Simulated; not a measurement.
# Ni2Y2In4, r2SCAN0: a self-consistent calculation at fixed positions

Program: an electronic-structure code (development build), plane waves with its own PAW datasets. The cell matches entry 1535350 of the Crystallography Open Database, at 1.004 times its volume per atom.

## Input

Lengths are in Å, energies in eV and positions fractional. Keys for the starting density, mixing and convergence are left out.

```yaml
crystal:
  lattice:
    - [4.320391, 0.0, 0.0]
    - [2.160195, -5.216267, 0.0]
    - [0.0, 0.0, -7.308781]
  atoms:
    - { symbol: Ni, position: [0.78756, 0.42488, 0.75] }
    - { symbol: Ni, position: [0.21244, 0.57512, 0.25] }
    - { symbol: "Y", position: [0.06858, 0.86284, 0.75] }
    - { symbol: "Y", position: [0.93142, 0.13716, 0.25] }
    - { symbol: In, position: [0.35706, 0.28588, 0.95022] }
    - { symbol: In, position: [0.64294, 0.71412, 0.45022] }
    - { symbol: In, position: [0.64294, 0.71412, 0.04978] }
    - { symbol: In, position: [0.35706, 0.28588, 0.54978] }
kpoints:
  mp_grid: { grid: [3, 2, 2], shift: [0, 0, 0] }
magnetization:
  spin_polarized: false
scf:
  occupations: { method: fermi_dirac }
hamiltonian:
  pseudopotentials: { kind: paw }
  xc: r2scan0
basis:
  ecutwfc: 500
```

## Result

The hybrid ran on the mesh above. Its free energy and density were then corrected to a 5×4×3 mesh, by adding the change that an r2SCAN run showed between the two meshes.

- Free energy: -41854.2596 eV per cell, -5231.7825 eV per atom (its zero depends on the PAW datasets)
- Valence electrons: 110
- k-points at the start of the run: 8
- Spin: not polarised

Electrons near each atom are the smooth valence density's integral over a sphere (radii in Å: Ni 1.38, Y 1.40, In 1.40). The spheres may overlap, only waves up to 11 Å⁻¹ are summed, and the values aren't ionic charges.

| Atom | Electrons |
|---|---|
| Ni 1 | 17.75 |
| Ni 2 | 17.75 |
| Y 3 | 8.75 |
| Y 4 | 8.75 |
| In 5 | 11.62 |
| In 6 | 11.62 |
| In 7 | 11.62 |
| In 8 | 11.62 |

Long-wave Fourier components of the smooth valence density, as its integral over the cell times exp(-iG·r), in electrons:

| h k l | d, Å | Re | Im |
|---|---|---|---|
| 0 1 0 | 5.216 | -28.0 | 0.00 |
| 0 1 1 | 4.246 | 14.9 | 0.00 |
| 0 1 -1 | 4.246 | -14.9 | 0.00 |
| 1 0 0 | 3.992 | -3.70 | 0.00 |
| 1 1 0 | 3.992 | -3.70 | 0.00 |
| 0 0 2 | 3.654 | -13.9 | 0.00 |
| 1 0 1 | 3.503 | -15.3 | 0.00 |
| 1 0 -1 | 3.503 | 15.3 | 0.00 |
| 1 1 1 | 3.503 | 15.3 | 0.00 |
| 1 1 -1 | 3.503 | -15.3 | 0.00 |
| 0 1 2 | 2.993 | 12.3 | 0.00 |
| 0 1 -2 | 2.993 | 12.3 | 0.00 |
| 1 2 0 | 2.709 | 10.4 | 0.00 |
| 1 -1 0 | 2.709 | 10.4 | 0.00 |

This state isn't known to be the ground state.
